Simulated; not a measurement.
# Ge4Cu2Fe4, r2SCAN: a self-consistent calculation at fixed positions

Program: an electronic-structure code (development build), plane waves with its own PAW datasets. The cell matches entry 1540756 of the Crystallography Open Database, at 0.987 times its volume per atom.

## Input

Lengths are in Å, energies in eV and positions fractional. Keys for the starting density, mixing and convergence are left out.

```yaml
crystal:
  lattice:
    - [4.956695, 0.0, 0.0]
    - [0.0, 3.953009, 0.0]
    - [0.0, 0.0, 6.747996]
  atoms:
    - { symbol: Ge, position: [0.25, 0.5, 0.803] }
    - { symbol: Ge, position: [0.75, 0.5, 0.197] }
    - { symbol: Cu, position: [0.0, 0.0, 0.0] }
    - { symbol: Cu, position: [0.5, 0.0, 0.0] }
    - { symbol: Fe, position: [0.25, 0.5, 0.154] }
    - { symbol: Fe, position: [0.75, 0.5, 0.846] }
    - { symbol: Fe, position: [0.0, 0.5, 0.5] }
    - { symbol: Fe, position: [0.5, 0.5, 0.5] }
    - { symbol: Ge, position: [0.25, 0.0, 0.374] }
    - { symbol: Ge, position: [0.75, 0.0, 0.626] }
kpoints:
  mp_grid: { grid: [4, 5, 3], shift: [0.5, 0.5, 0.5] }
magnetization:
  spin_polarized: false
scf:
  occupations: { method: fermi_dirac }
  lower_state_search: "off"
hamiltonian:
  pseudopotentials: { kind: paw }
  xc: r2scan
basis:
  ecutwfc: 500
```

## Result

- Free energy: -48415.8826 eV per cell, -4841.5883 eV per atom (its zero depends on the PAW datasets)
- Energy extrapolated to zero smearing: -48415.7298 eV per cell
- Valence electrons: 158
- k-points at the start of the run: 12
- Spin: not polarised

Electrons near each atom are the smooth valence density's integral over a sphere (radii in Å: Ge 1.40, Cu 1.40, Fe 1.40). The spheres may overlap, only waves up to 11 Å⁻¹ are summed, and the values aren't ionic charges.

| Atom | Electrons |
|---|---|
| Ge 1 | 13.29 |
| Ge 2 | 13.29 |
| Cu 3 | 18.81 |
| Cu 4 | 18.81 |
| Fe 5 | 16.16 |
| Fe 6 | 16.16 |
| Fe 7 | 16.19 |
| Fe 8 | 16.19 |
| Ge 9 | 13.15 |
| Ge 10 | 13.15 |

Long-wave Fourier components of the smooth valence density, as its integral over the cell times exp(-iG·r), in electrons:

| h k l | d, Å | Re | Im |
|---|---|---|---|
| 0 0 1 | 6.748 | 13.3 | 0.00 |
| 1 0 1 | 3.995 | -16.5 | 0.00 |
| 1 0 -1 | 3.995 | 16.5 | 0.00 |
| 0 1 0 | 3.953 | -20.1 | 0.00 |
| 0 1 1 | 3.411 | 20.1 | 0.00 |
| 0 1 -1 | 3.411 | 20.1 | 0.00 |
| 0 0 2 | 3.374 | 30.0 | 0.00 |
| 1 1 1 | 2.810 | -12.6 | 0.00 |
| 1 1 -1 | 2.810 | 12.6 | 0.00 |
| 1 -1 1 | 2.810 | -12.6 | 0.00 |
| 1 -1 -1 | 2.810 | 12.6 | 0.00 |
| 1 0 2 | 2.789 | 9.27 | 0.00 |
| 1 0 -2 | 2.789 | -9.27 | 0.00 |
| 0 1 2 | 2.566 | 27.2 | 0.00 |

This state isn't known to be the ground state.
